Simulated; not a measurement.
# Pd4Zr2B4, PBE: a self-consistent calculation at fixed positions

Program: an electronic-structure code (development build), plane waves with its own PAW datasets. The cell is disordered. It was generated, and needn't be a real material.

## Input

Lengths are in Å, energies in eV and positions fractional. Keys for the starting density, mixing and convergence are left out.

```yaml
crystal:
  lattice:
    - [4.789494, 0.238386, 0.923188]
    - [-0.539878, 5.688124, 0.206484]
    - [-0.3011, -0.17559, 4.276028]
  atoms:
    - { symbol: Pd, position: [0.895816, 0.360518, 0.304412] }
    - { symbol: Pd, position: [0.653315, 0.054385, 0.558585] }
    - { symbol: Pd, position: [0.17678, 0.680418, 0.101622] }
    - { symbol: Pd, position: [0.364433, 0.471534, 0.509563] }
    - { symbol: Zr, position: [0.769284, 0.57541, 0.817164] }
    - { symbol: Zr, position: [0.353855, 0.235177, 0.017247] }
    - { symbol: B, position: [0.520312, 0.880688, 0.962793] }
    - { symbol: B, position: [0.470274, 0.799828, 0.354005] }
    - { symbol: B, position: [0.980437, 0.001003, 0.21439] }
    - { symbol: B, position: [0.97374, 0.086803, 0.821408] }
kpoints:
  mp_grid: { grid: [4, 3, 4], shift: [0.5, 0.0, 0.0] }
magnetization:
  spin_polarized: false
scf:
  occupations: { method: fermi_dirac }
  lower_state_search: "off"
hamiltonian:
  pseudopotentials: { kind: paw }
  xc: pbe
basis:
  ecutwfc: 420
```

## Result

- Free energy: -36875.7193 eV per cell, -3687.5719 eV per atom (its zero depends on the PAW datasets)
- Energy extrapolated to zero smearing: -36875.6485 eV per cell
- Valence electrons: 108
- k-points at the start of the run: 24
- Spin: not polarised

Electrons near each atom are the smooth valence density's integral over a sphere (radii in Å: Pd 1.40, Zr 1.40, B 1.15). The spheres may overlap, only waves up to 11 Å⁻¹ are summed, and the values aren't ionic charges.

| Atom | Electrons |
|---|---|
| Pd 1 | 18.20 |
| Pd 2 | 18.36 |
| Pd 3 | 18.24 |
| Pd 4 | 18.02 |
| Zr 5 | 10.52 |
| Zr 6 | 10.82 |
| B 7 | 3.42 |
| B 8 | 3.35 |
| B 9 | 3.09 |
| B 10 | 2.88 |

Long-wave Fourier components of the smooth valence density, as its integral over the cell times exp(-iG·r), in electrons:

| h k l | d, Å | Re | Im |
|---|---|---|---|
| 0 1 0 | 5.713 | -18.2 | -8.47 |
| 1 0 0 | 4.846 | -4.24 | -1.10 |
| 0 0 1 | 4.260 | -7.23 | -10.7 |
| 1 -1 0 | 3.766 | -17.8 | 11.2 |
| 1 1 0 | 3.629 | 2.47 | 15.7 |
| 0 1 1 | 3.426 | -2.74 | 21.5 |
| 0 1 -1 | 3.405 | 2.32 | 4.62 |
| 1 0 1 | 3.405 | 3.17 | -28.1 |
| 1 0 -1 | 3.028 | 20.6 | 0.25 |
| 1 -1 1 | 2.953 | 3.71 | -3.96 |
| 1 1 1 | 2.897 | -9.11 | -15.2 |
| 0 2 0 | 2.857 | 8.57 | -5.36 |
| 1 -1 -1 | 2.707 | -4.04 | -32.9 |
| 1 1 -1 | 2.645 | 2.03 | -1.00 |

This state isn't known to be the ground state.
